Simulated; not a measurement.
# Al11Mn4, RPBE: a self-consistent calculation at fixed positions

Program: an electronic-structure code (development build), plane waves with its own PAW datasets. The cell is strained, with displaced atoms. It was generated, and needn't be a real material.

## Input

Lengths are in Å, energies in eV and positions fractional. Keys for the starting density, mixing and convergence are left out.

```yaml
crystal:
  lattice:
    - [4.992881, -0.062242, -0.025925]
    - [-2.368463, 8.408413, -0.08995]
    - [-0.922432, -0.231405, 4.926986]
  atoms:
    - { symbol: Al, position: [0.73856, 0.368713, 0.169611] }
    - { symbol: Al, position: [0.284269, 0.640254, 0.80697] }
    - { symbol: Al, position: [0.991231, 0.991308, 0.012666] }
    - { symbol: Al, position: [0.907916, 0.132953, 0.488726] }
    - { symbol: Al, position: [0.088346, 0.883306, 0.535789] }
    - { symbol: Mn, position: [0.844843, 0.384607, 0.711877] }
    - { symbol: Mn, position: [0.143008, 0.590649, 0.294177] }
    - { symbol: Al, position: [0.178385, 0.325104, 0.041319] }
    - { symbol: Al, position: [0.837077, 0.687074, 0.943792] }
    - { symbol: Al, position: [0.548165, 0.122822, 0.833468] }
    - { symbol: Al, position: [0.481787, 0.87511, 0.171216] }
    - { symbol: Mn, position: [0.394649, 0.139694, 0.336569] }
    - { symbol: Mn, position: [0.596722, 0.870483, 0.64043] }
    - { symbol: Al, position: [0.319662, 0.36261, 0.561271] }
    - { symbol: Al, position: [0.672627, 0.623592, 0.445438] }
kpoints:
  mp_grid: { grid: [4, 2, 4], shift: [0.5, 0.0, 0.0] }
magnetization:
  spin_polarized: false
scf:
  occupations: { method: fermi_dirac }
  lower_state_search: "off"
hamiltonian:
  pseudopotentials: { kind: paw }
  xc: rpbe
basis:
  ecutwfc: 420
```

## Result

- Free energy: -21561.3538 eV per cell, -1437.4236 eV per atom (its zero depends on the PAW datasets)
- Energy extrapolated to zero smearing: -21561.2436 eV per cell
- Valence electrons: 93
- k-points at the start of the run: 16
- Spin: not polarised

Electrons near each atom are the smooth valence density's integral over a sphere (radii in Å: Al 1.40, Mn 1.40). The spheres may overlap, only waves up to 11 Å⁻¹ are summed, and the values aren't ionic charges.

| Atom | Electrons |
|---|---|
| Al 1 | 2.59 |
| Al 2 | 2.47 |
| Al 3 | 2.48 |
| Al 4 | 2.49 |
| Al 5 | 2.39 |
| Mn 6 | 14.91 |
| Mn 7 | 14.82 |
| Al 8 | 2.54 |
| Al 9 | 2.45 |
| Al 10 | 2.44 |
| Al 11 | 2.39 |
| Mn 12 | 15.01 |
| Mn 13 | 15.10 |
| Al 14 | 2.60 |
| Al 15 | 2.48 |

Long-wave Fourier components of the smooth valence density, as its integral over the cell times exp(-iG·r), in electrons:

| h k l | d, Å | Re | Im |
|---|---|---|---|
| 0 1 0 | 8.363 | -3.01 | -2.41 |
| 0 0 1 | 4.919 | -20.3 | -0.56 |
| 1 -1 0 | 4.717 | -24.5 | 1.19 |
| 1 0 0 | 4.695 | -4.69 | 0.34 |
| 0 1 -1 | 4.359 | -2.95 | -1.44 |
| 0 2 0 | 4.181 | 2.74 | 1.54 |
| 0 1 1 | 4.130 | -5.32 | 0.29 |
| 1 0 -1 | 3.791 | 35.7 | 0.04 |
| 1 -1 -1 | 3.723 | 18.0 | -0.28 |
| 1 -2 0 | 3.698 | 35.7 | -1.22 |
| 1 1 0 | 3.666 | -21.8 | 0.21 |
| 0 2 -1 | 3.287 | 35.7 | 1.20 |
| 1 1 -1 | 3.234 | -11.6 | -3.50 |
| 1 -1 1 | 3.156 | -6.26 | -2.91 |

This state isn't known to be the ground state.
